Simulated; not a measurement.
# F3KMn, a composed functional: a self-consistent calculation at fixed positions

Program: an electronic-structure code (development build), plane waves with its own PAW datasets. The cell is disordered. It was generated, and needn't be a real material.

## Input

Lengths are in Å, energies in eV and positions fractional. Keys for the starting density, mixing and convergence are left out.

```yaml
crystal:
  lattice:
    - [4.241638, -0.127771, 0.106091]
    - [-0.51715, 4.376382, -0.130513]
    - [0.463488, 0.815232, 3.998723]
  atoms:
    - { symbol: F, position: [0.859863, 0.40845, 0.151942] }
    - { symbol: F, position: [0.432774, 0.021672, 0.266123] }
    - { symbol: F, position: [0.323939, 0.264101, 0.913632] }
    - { symbol: K, position: [0.808953, 0.004064, 0.717058] }
    - { symbol: Mn, position: [0.384242, 0.513656, 0.32878] }
kpoints:
  mp_grid: { grid: [4, 4, 5], shift: [0.0, 0.5, 0.0] }
magnetization:
  spin_polarized: false
scf:
  occupations: { method: fermi_dirac, width: 0.041 }
  lower_state_search: "off"
hamiltonian:
  pseudopotentials: { kind: paw }
  xc: { exchange: r2scan, correlation: pbesol }
basis:
  ecutwfc: 500
```

## Result

- Free energy: -7885.1100 eV per cell, -1577.0220 eV per atom (its zero depends on the PAW datasets)
- Energy extrapolated to zero smearing: -7885.0947 eV per cell
- Valence electrons: 45
- k-points at the start of the run: 40
- Spin: not polarised

Electrons near each atom are the smooth valence density's integral over a sphere (radii in Å: F 0.96, K 1.40, Mn 1.40). The spheres may overlap, only waves up to 11 Å⁻¹ are summed, and the values aren't ionic charges.

| Atom | Electrons |
|---|---|
| F 1 | 6.70 |
| F 2 | 6.75 |
| F 3 | 6.72 |
| K 4 | 7.89 |
| Mn 5 | 13.80 |

Long-wave Fourier components of the smooth valence density, as its integral over the cell times exp(-iG·r), in electrons:

| h k l | d, Å | Re | Im |
|---|---|---|---|
| 0 1 0 | 4.291 | -5.13 | -9.76 |
| 1 0 0 | 4.146 | -11.1 | -5.28 |
| 0 0 1 | 4.007 | 1.38 | -12.3 |
| 1 -1 0 | 3.276 | 4.20 | 6.10 |
| 0 1 1 | 3.229 | 0.78 | 5.73 |
| 1 0 1 | 3.139 | -3.18 | 10.5 |
| 1 1 0 | 2.755 | -0.47 | 6.18 |
| 0 1 -1 | 2.699 | -0.48 | -17.5 |
| 1 0 -1 | 2.678 | 9.72 | -7.93 |
| 1 -1 -1 | 2.550 | -0.88 | -12.5 |
| 1 1 1 | 2.545 | -13.2 | -5.90 |
| 1 -1 1 | 2.522 | -2.47 | 0.10 |
| 0 2 0 | 2.145 | 13.1 | 2.08 |
| 2 0 0 | 2.073 | -1.96 | 20.3 |

This state isn't known to be the ground state.
